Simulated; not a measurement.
# TeF, a composed functional: a self-consistent calculation at fixed positions

Program: an electronic-structure code (development build), plane waves with its own PAW datasets. The cell is a crystal's, with a point defect. It was generated, and needn't be a real material.

## Input

Lengths are in Å, energies in eV and positions fractional. Keys for the starting density, mixing and convergence are left out.

```yaml
crystal:
  lattice:
    - [0.12125, 3.16283, 3.119547]
    - [3.195481, 0.076932, 3.163865]
    - [3.205412, 3.217079, 0.067001]
  atoms:
    - { symbol: Te, position: [0.450416, 0.517801, 0.475454] }
    - { symbol: F, position: [0.001065, 0.022402, 0.984342] }
kpoints:
  mp_grid: { grid: [5, 5, 5], shift: [0.0, 0.5, 0.5] }
magnetization:
  spin_polarized: false
scf:
  occupations: { method: fermi_dirac }
  lower_state_search: "off"
hamiltonian:
  pseudopotentials: { kind: paw }
  xc:
    exchange: { pbe: { weight: 1.0, kappa: 0.645, mu: 0.1997 } }
    correlation: pbe
basis:
  ecutwfc: 420
```

## Result

- Free energy: -7761.1605 eV per cell, -3880.5803 eV per atom (its zero depends on the PAW datasets)
- Energy extrapolated to zero smearing: -7761.0652 eV per cell
- Valence electrons: 23
- k-points at the start of the run: 63
- Spin: not polarised

Electrons near each atom are the smooth valence density's integral over a sphere (radii in Å: Te 1.40, F 0.96). The spheres may overlap, only waves up to 11 Å⁻¹ are summed, and the values aren't ionic charges.

| Atom | Electrons |
|---|---|
| Te 1 | 13.58 |
| F 2 | 6.50 |

Long-wave Fourier components of the smooth valence density, as its integral over the cell times exp(-iG·r), in electrons:

| h k l | d, Å | Re | Im |
|---|---|---|---|
| 1 1 1 | 3.719 | -4.13 | -4.03 |
| 0 0 1 | 3.614 | -4.56 | -1.04 |
| 0 1 0 | 3.601 | -4.63 | 0.35 |
| 1 0 0 | 3.533 | -4.03 | -3.23 |
| 1 0 1 | 3.149 | 14.2 | 4.83 |
| 0 1 1 | 3.136 | 15.1 | 0.17 |
| 1 1 0 | 3.107 | 14.9 | 1.07 |
| 1 1 2 | 2.270 | 10.6 | 3.64 |
| 1 2 1 | 2.247 | 11.1 | 0.84 |
| 2 1 1 | 2.219 | 9.75 | 4.00 |
| 0 1 -1 | 2.205 | 10.8 | -2.83 |
| 1 -1 0 | 2.178 | 10.4 | 3.33 |
| 1 0 -1 | 2.169 | 10.8 | 0.60 |
| 1 2 2 | 1.932 | -1.61 | -2.58 |

This state isn't known to be the ground state.
